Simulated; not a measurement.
# Pd2Sc2N4, r2SCAN with spin-orbit coupling: a self-consistent calculation at fixed positions

Program: an electronic-structure code (development build), plane waves with its own PAW datasets. The cell is a known structure type with other elements put in, at an estimated volume. It was generated, and needn't be a real material.

## Input

Lengths are in Å, energies in eV and positions fractional. Keys for the starting density, mixing and convergence are left out.

```yaml
crystal:
  lattice:
    - [1.61269, 2.79326, 0.0]
    - [-1.61269, 2.79326, 0.0]
    - [0.0, 0.0, 12.295601]
  atoms:
    - { symbol: Pd, position: [0.3333, 0.3334, 0.25], spin: 1, spin_axis: [0.0, 0.0, 1.0] }
    - { symbol: Pd, position: [0.6666, 0.6667, 0.75], spin: 1, spin_axis: [0.0, 0.0, 1.0] }
    - { symbol: Sc, position: [0.0, 0.0, 0.0] }
    - { symbol: Sc, position: [0.0, 0.0, 0.5] }
    - { symbol: "N", position: [0.3333, 0.3334, 0.0808] }
    - { symbol: "N", position: [0.6666, 0.6667, 0.5808] }
    - { symbol: "N", position: [0.3333, 0.3334, 0.4192] }
    - { symbol: "N", position: [0.6667, 0.6667, 0.9192] }
kpoints:
  mp_grid: { grid: [6, 6, 2], shift: [0.0, 0.0, 0.0] }
magnetization:
  noncollinear: true
  spin_orbit: true
scf:
  occupations: { method: fermi_dirac, width: 0.1149 }
hamiltonian:
  pseudopotentials: { kind: paw_fr }
  xc: r2scan
basis:
  ecutwfc: 500
```

## Result

- Free energy: -19776.8202 eV per cell, -2472.1025 eV per atom (its zero depends on the PAW datasets)
- Energy extrapolated to zero smearing: -19776.6741 eV per cell
- Valence electrons: 78
- k-points at the start of the run: 72
- Spin: spinor wavefunctions, with every site's spin moment under 0.01 μB

Electrons near each atom are the smooth valence density's integral over a sphere (radii in Å: Pd 1.40, Sc 1.40, N 1.02). The spheres may overlap, only waves up to 11 Å⁻¹ are summed, and the values aren't ionic charges.

| Atom | Electrons |
|---|---|
| Pd 1 | 17.09 |
| Pd 2 | 17.09 |
| Sc 3 | 10.30 |
| Sc 4 | 10.30 |
| N 5 | 4.81 |
| N 6 | 4.81 |
| N 7 | 4.81 |
| N 8 | 4.81 |

Long-wave Fourier components of the smooth valence density, as its integral over the cell times exp(-iG·r), in electrons:

| h k l | d, Å | Re | Im |
|---|---|---|---|
| 0 0 2 | 6.148 | -3.57 | 0.00 |
| 0 0 4 | 3.074 | 30.4 | 0.00 |
| 0 1 0 | 2.793 | -5.47 | 0.01 |
| 1 0 0 | 2.793 | -5.47 | 0.00 |
| 1 1 0 | 2.793 | -5.46 | 0.00 |
| 0 1 1 | 2.724 | -23.7 | 0.01 |
| 0 1 -1 | 2.724 | 23.7 | -0.01 |
| 1 0 1 | 2.724 | -23.7 | -0.01 |
| 1 0 -1 | 2.724 | 23.7 | 0.01 |
| 1 1 1 | 2.724 | 23.7 | 0.00 |
| 1 1 -1 | 2.724 | -23.7 | 0.00 |
| 0 1 2 | 2.543 | 17.8 | 0.00 |
| 0 1 -2 | 2.543 | 17.8 | 0.00 |
| 1 0 2 | 2.543 | 17.8 | 0.00 |

A later search on this cell and these settings reached a state 3.7 meV per atom lower, so the state above isn't the ground state.
